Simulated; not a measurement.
# P4Si4, PBEsol: a self-consistent calculation at fixed positions

Program: an electronic-structure code (development build), plane waves with its own PAW datasets. The cell is strained, with displaced atoms. It was generated, and needn't be a real material.

## Input

Lengths are in Å, energies in eV and positions fractional. Keys for the starting density, mixing and convergence are left out.

```yaml
crystal:
  lattice:
    - [-5.241901, 0.046769, -0.036664]
    - [0.036664, -0.135425, 5.203582]
    - [2.592513, 5.097919, 2.484698]
  atoms:
    - { symbol: P, position: [0.898065, 0.13452, 0.248202] }
    - { symbol: P, position: [0.368742, 0.60819, 0.259644] }
    - { symbol: P, position: [0.618356, 0.883682, 0.770865] }
    - { symbol: P, position: [0.146692, 0.410407, 0.781124] }
    - { symbol: Si, position: [0.990797, 0.983505, 0.018655] }
    - { symbol: Si, position: [0.501581, 0.498615, 0.961501] }
    - { symbol: Si, position: [0.772364, 0.751516, 0.537254] }
    - { symbol: Si, position: [0.246166, 0.248288, 0.50228] }
kpoints:
  mp_grid: { grid: [4, 4, 4], shift: [0.5, 0.0, 0.5] }
magnetization:
  spin_polarized: false
scf:
  occupations: { method: fermi_dirac, width: 0.0628 }
  lower_state_search: "off"
hamiltonian:
  pseudopotentials: { kind: paw }
  xc: pbesol
basis:
  ecutwfc: 420
```

## Result

- Free energy: -5442.8912 eV per cell, -680.3614 eV per atom (its zero depends on the PAW datasets)
- Energy extrapolated to zero smearing: -5442.8558 eV per cell
- Valence electrons: 36
- k-points at the start of the run: 32
- Spin: not polarised

Electrons near each atom are the smooth valence density's integral over a sphere (radii in Å: P 1.39, Si 1.40). The spheres may overlap, only waves up to 11 Å⁻¹ are summed, and the values aren't ionic charges.

| Atom | Electrons |
|---|---|
| P 1 | 5.02 |
| P 2 | 4.70 |
| P 3 | 5.11 |
| P 4 | 5.10 |
| Si 5 | 3.84 |
| Si 6 | 4.11 |
| Si 7 | 3.55 |
| Si 8 | 3.79 |

Long-wave Fourier components of the smooth valence density, as its integral over the cell times exp(-iG·r), in electrons:

| h k l | d, Å | Re | Im |
|---|---|---|---|
| 0 0 1 | 5.183 | 1.00 | 0.90 |
| 0 1 0 | 4.746 | -0.74 | 0.27 |
| 1 0 0 | 4.710 | 0.36 | -0.77 |
| 1 0 -1 | 4.645 | 0.46 | 1.82 |
| 0 1 1 | 4.553 | -1.35 | -0.71 |
| 1 -1 -1 | 3.716 | -0.15 | 1.03 |
| 1 1 0 | 3.666 | 0.12 | 1.27 |
| 1 -1 0 | 3.093 | 4.52 | 7.39 |
| 1 1 -1 | 3.028 | 4.34 | 7.29 |
| 1 1 1 | 2.959 | 2.50 | -6.56 |
| 1 -1 -2 | 2.951 | 5.09 | -6.50 |
| 0 1 -1 | 2.949 | 0.66 | 0.40 |
| 1 0 1 | 2.908 | -0.22 | -0.72 |
| 1 0 -2 | 2.862 | -0.55 | 1.12 |

This state isn't known to be the ground state.
